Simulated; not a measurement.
# Sm2Fe4, PBE: a self-consistent calculation at fixed positions

Program: an electronic-structure code (development build), plane waves with its own PAW datasets. The cell is strained, with displaced atoms. It was generated, and needn't be a real material.

## Input

Lengths are in Å, energies in eV and positions fractional. Keys for the starting density, mixing and convergence are left out.

```yaml
crystal:
  lattice:
    - [-0.111249, 3.745791, 3.797368]
    - [3.699467, -0.065276, 3.751395]
    - [3.652849, 3.6532, -0.018658]
  atoms:
    - { symbol: Sm, position: [0.958382, 0.003383, 0.99098] }
    - { symbol: Sm, position: [0.237262, 0.284161, 0.18864] }
    - { symbol: Fe, position: [0.671803, 0.656869, 0.538718] }
    - { symbol: Fe, position: [0.118635, 0.681233, 0.552226] }
    - { symbol: Fe, position: [0.634131, 0.590418, 0.127524] }
    - { symbol: Fe, position: [0.623412, 0.070256, 0.663354] }
kpoints:
  mp_grid: { grid: [4, 4, 4], shift: [0.0, 0.0, 0.0] }
magnetization:
  spin_polarized: false
scf:
  occupations: { method: fermi_dirac }
  lower_state_search: "off"
hamiltonian:
  pseudopotentials: { kind: paw }
  xc: pbe
basis:
  ecutwfc: 420
```

## Result

- Free energy: -34400.5410 eV per cell, -5733.4235 eV per atom (its zero depends on the PAW datasets)
- Energy extrapolated to zero smearing: -34399.8073 eV per cell
- Valence electrons: 96
- k-points at the start of the run: 36
- Spin: not polarised

Electrons near each atom are the smooth valence density's integral over a sphere (radii in Å: Sm 1.40, Fe 1.40). The spheres may overlap, only waves up to 11 Å⁻¹ are summed, and the values aren't ionic charges.

| Atom | Electrons |
|---|---|
| Sm 1 | 13.90 |
| Sm 2 | 13.84 |
| Fe 3 | 15.68 |
| Fe 4 | 15.61 |
| Fe 5 | 15.63 |
| Fe 6 | 15.64 |

Long-wave Fourier components of the smooth valence density, as its integral over the cell times exp(-iG·r), in electrons:

| h k l | d, Å | Re | Im |
|---|---|---|---|
| 1 0 0 | 4.425 | -2.92 | 13.8 |
| 0 1 0 | 4.354 | -3.18 | 13.5 |
| 0 0 1 | 4.281 | -7.64 | -0.59 |
| 1 1 1 | 4.252 | -7.32 | -7.66 |
| 1 1 0 | 3.783 | -4.77 | 4.23 |
| 1 0 1 | 3.730 | -4.37 | -2.28 |
| 0 1 1 | 3.729 | 1.90 | -0.93 |
| 1 -1 0 | 2.694 | 15.7 | -0.08 |
| 1 0 -1 | 2.679 | 11.8 | -1.24 |
| 2 1 1 | 2.665 | 14.0 | 9.36 |
| 0 1 -1 | 2.647 | 9.70 | -28.0 |
| 1 2 1 | 2.634 | 15.0 | 0.80 |
| 1 1 2 | 2.583 | 12.6 | 4.34 |
| 2 1 0 | 2.300 | 25.7 | 12.6 |

This state isn't known to be the ground state.
